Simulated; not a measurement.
# Li2P2Rb2, PBE: a self-consistent calculation at fixed positions

Program: an electronic-structure code (development build), plane waves with its own PAW datasets. The cell is a known structure type with other elements put in, then strained and with its atoms displaced. It was generated, and needn't be a real material.

## Input

Lengths are in Å, energies in eV and positions fractional. Keys for the starting density, mixing and convergence are left out.

```yaml
crystal:
  lattice:
    - [4.150165, 0.076124, 0.01728]
    - [0.076124, 4.112667, -0.028195]
    - [0.032223, -0.052577, 7.845654]
  atoms:
    - { symbol: Li, position: [0.958783, 0.990726, 0.000189] }
    - { symbol: Li, position: [0.531148, 0.516714, 0.98262] }
    - { symbol: P, position: [0.974127, 0.508002, 0.175051] }
    - { symbol: P, position: [0.525048, 0.937275, 0.822373] }
    - { symbol: Rb, position: [0.005615, 0.497207, 0.643723] }
    - { symbol: Rb, position: [0.493682, 0.040071, 0.359398] }
kpoints:
  mp_grid: { grid: [4, 5, 3], shift: [0.5, 0.0, 0.0] }
magnetization:
  spin_polarized: false
scf:
  occupations: { method: fermi_dirac, width: 0.0352 }
  lower_state_search: "off"
hamiltonian:
  pseudopotentials: { kind: paw }
  xc: pbe
basis:
  ecutwfc: 420
```

## Result

- Free energy: -8456.0439 eV per cell, -1409.3406 eV per atom (its zero depends on the PAW datasets)
- Energy extrapolated to zero smearing: -8456.0331 eV per cell
- Valence electrons: 34
- k-points at the start of the run: 30
- Spin: not polarised

Electrons near each atom are the smooth valence density's integral over a sphere (radii in Å: Li 1.40, P 1.39, Rb 1.40). The spheres may overlap, only waves up to 11 Å⁻¹ are summed, and the values aren't ionic charges.

| Atom | Electrons |
|---|---|
| Li 1 | 3.05 |
| Li 2 | 3.16 |
| P 3 | 4.30 |
| P 4 | 4.38 |
| Rb 5 | 7.53 |
| Rb 6 | 7.52 |

Long-wave Fourier components of the smooth valence density, as its integral over the cell times exp(-iG·r), in electrons:

| h k l | d, Å | Re | Im |
|---|---|---|---|
| 0 0 1 | 7.845 | -0.30 | 0.43 |
| 1 0 0 | 4.148 | -0.05 | 1.57 |
| 0 1 0 | 4.110 | -0.38 | 0.17 |
| 0 0 2 | 3.922 | -1.67 | 0.47 |
| 1 0 1 | 3.680 | 0.03 | 4.72 |
| 0 1 -1 | 3.662 | 1.67 | 5.42 |
| 1 0 -1 | 3.654 | 0.14 | -1.51 |
| 0 1 1 | 3.620 | -1.78 | -1.94 |
| 1 1 0 | 2.975 | -8.09 | 0.34 |
| 1 -1 0 | 2.867 | -7.01 | -0.18 |
| 1 0 2 | 2.862 | -0.15 | -9.90 |
| 0 1 -2 | 2.857 | -0.14 | -9.36 |
| 1 0 -2 | 2.838 | -0.02 | 10.9 |
| 0 1 2 | 2.818 | 0.61 | 9.31 |

This state isn't known to be the ground state.
